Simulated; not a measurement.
# TlEr3Si, PBE: a self-consistent calculation at fixed positions

Program: an electronic-structure code (development build), plane waves with its own PAW datasets. The cell is a known structure type with other elements put in, at an estimated volume. It was generated, and needn't be a real material.

## Input

Lengths are in Å, energies in eV and positions fractional. Keys for the starting density, mixing and convergence are left out.

```yaml
crystal:
  lattice:
    - [4.83896, 0.0, 0.0]
    - [0.0, 4.83896, 0.0]
    - [0.0, 0.0, 4.83896]
  atoms:
    - { symbol: Tl, position: [0.0, 0.0, 0.0] }
    - { symbol: Er, position: [0.0, 0.5, 0.5] }
    - { symbol: Er, position: [0.5, 0.0, 0.5] }
    - { symbol: Er, position: [0.5, 0.5, 0.0] }
    - { symbol: Si, position: [0.5, 0.5, 0.5] }
kpoints:
  mp_grid: { grid: [4, 4, 4], shift: [0.0, 0.0, 0.0] }
magnetization:
  spin_polarized: false
scf:
  occupations: { method: gaussian, width: 0.0122 }
  lower_state_search: "off"
hamiltonian:
  pseudopotentials: { kind: paw }
  xc: pbe
basis:
  ecutwfc: 420
```

## Result

- Free energy: -48335.6670 eV per cell, -9667.1334 eV per atom (its zero depends on the PAW datasets)
- Energy extrapolated to zero smearing: -48335.6614 eV per cell
- Valence electrons: 83
- k-points at the start of the run: 10
- Spin: not polarised

Electrons near each atom are the smooth valence density's integral over a sphere (radii in Å: Tl 1.40, Er 1.40, Si 1.40). The spheres may overlap, only waves up to 11 Å⁻¹ are summed, and the values aren't ionic charges.

| Atom | Electrons |
|---|---|
| Tl 1 | 11.37 |
| Er 2 | 20.33 |
| Er 3 | 20.33 |
| Er 4 | 20.33 |
| Si 5 | 4.42 |

Long-wave Fourier components of the smooth valence density, as its integral over the cell times exp(-iG·r), in electrons:

| h k l | d, Å | Re | Im |
|---|---|---|---|
| 0 0 1 | 4.839 | -11.0 | 0.00 |
| 0 1 0 | 4.839 | -11.0 | 0.00 |
| 1 0 0 | 4.839 | -11.0 | 0.00 |
| 0 1 1 | 3.422 | -6.13 | 0.00 |
| 0 1 -1 | 3.422 | -6.13 | 0.00 |
| 1 0 1 | 3.422 | -6.13 | 0.00 |
| 1 0 -1 | 3.422 | -6.13 | 0.00 |
| 1 1 0 | 3.422 | -6.13 | 0.00 |
| 1 -1 0 | 3.422 | -6.13 | 0.00 |
| 1 1 1 | 2.794 | 47.0 | 0.00 |
| 1 1 -1 | 2.794 | 47.0 | 0.00 |
| 1 -1 1 | 2.794 | 47.0 | 0.00 |
| 1 -1 -1 | 2.794 | 47.0 | 0.00 |
| 0 0 2 | 2.420 | 42.8 | 0.00 |

This state isn't known to be the ground state.
